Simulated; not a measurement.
# Cl4Be2, RPBE: a self-consistent calculation at fixed positions

Program: an electronic-structure code (development build), plane waves with its own PAW datasets. The cell is a slab in vacuum. It was generated, and needn't be a real material.

## Input

Lengths are in Å, energies in eV and positions fractional. Keys for the starting density, mixing and convergence are left out.

```yaml
crystal:
  lattice:
    - [5.204633, 0.0, 0.0]
    - [-0.214666, 5.331181, 0.0]
    - [0.0, 0.0, 19.1614594]
  atoms:
    - { symbol: Cl, position: [0.754851, 0.491167, 0.54937442] }
    - { symbol: Cl, position: [0.72993, 0.035957, 0.44359878] }
    - { symbol: Cl, position: [0.214629, 0.453975, 0.44590197] }
    - { symbol: Cl, position: [0.236346, 0.073031, 0.55640122] }
    - { symbol: Be, position: [0.978258, 0.259648, 0.49736917] }
    - { symbol: Be, position: [0.481434, 0.237606, 0.49837191] }
kpoints:
  mp_grid: { grid: [4, 4, 1], shift: [0.5, 0.5, 0.0] }
magnetization:
  spin_polarized: false
scf:
  occupations: { method: methfessel_paxton, width: 0.1426 }
  lower_state_search: "off"
hamiltonian:
  pseudopotentials: { kind: paw }
  xc: rpbe
efield:
  axis: 3
  dipole_correction: true
basis:
  ecutwfc: 420
```

## Result

- Free energy: -4528.6761 eV per cell, -754.7793 eV per atom (its zero depends on the PAW datasets)
- Energy extrapolated to zero smearing: -4528.6761 eV per cell
- Valence electrons: 32
- k-points at the start of the run: 8
- Spin: not polarised

Electrons near each atom are the smooth valence density's integral over a sphere (radii in Å: Cl 1.28, Be 1.31). The spheres may overlap, only waves up to 11 Å⁻¹ are summed, and the values aren't ionic charges.

| Atom | Electrons |
|---|---|
| Cl 1 | 6.31 |
| Cl 2 | 6.33 |
| Cl 3 | 6.38 |
| Cl 4 | 6.38 |
| Be 5 | 2.99 |
| Be 6 | 2.64 |

Long-wave Fourier components of the smooth valence density, as its integral over the cell times exp(-iG·r), in electrons:

| h k l | d, Å | Re | Im |
|---|---|---|---|
| 0 0 1 | 19.162 | -29.8 | -0.24 |
| 0 0 2 | 9.581 | 23.7 | 0.39 |
| 0 0 3 | 6.387 | -15.4 | -0.40 |
| 0 1 0 | 5.331 | -0.55 | -8.19 |
| 1 0 0 | 5.200 | 1.20 | 0.13 |
| 0 1 1 | 5.136 | 0.55 | 7.58 |
| 0 1 -1 | 5.136 | 0.66 | 7.75 |
| 1 0 1 | 5.019 | -0.79 | -0.14 |
| 1 0 -1 | 5.019 | -1.43 | -0.20 |
| 0 0 4 | 4.790 | 6.77 | 0.28 |
| 0 1 2 | 4.659 | -0.66 | -6.05 |
| 0 1 -2 | 4.659 | -0.84 | -6.41 |
| 1 0 2 | 4.571 | 0.37 | 0.22 |
| 1 0 -2 | 4.571 | 1.40 | 0.34 |

This state isn't known to be the ground state.
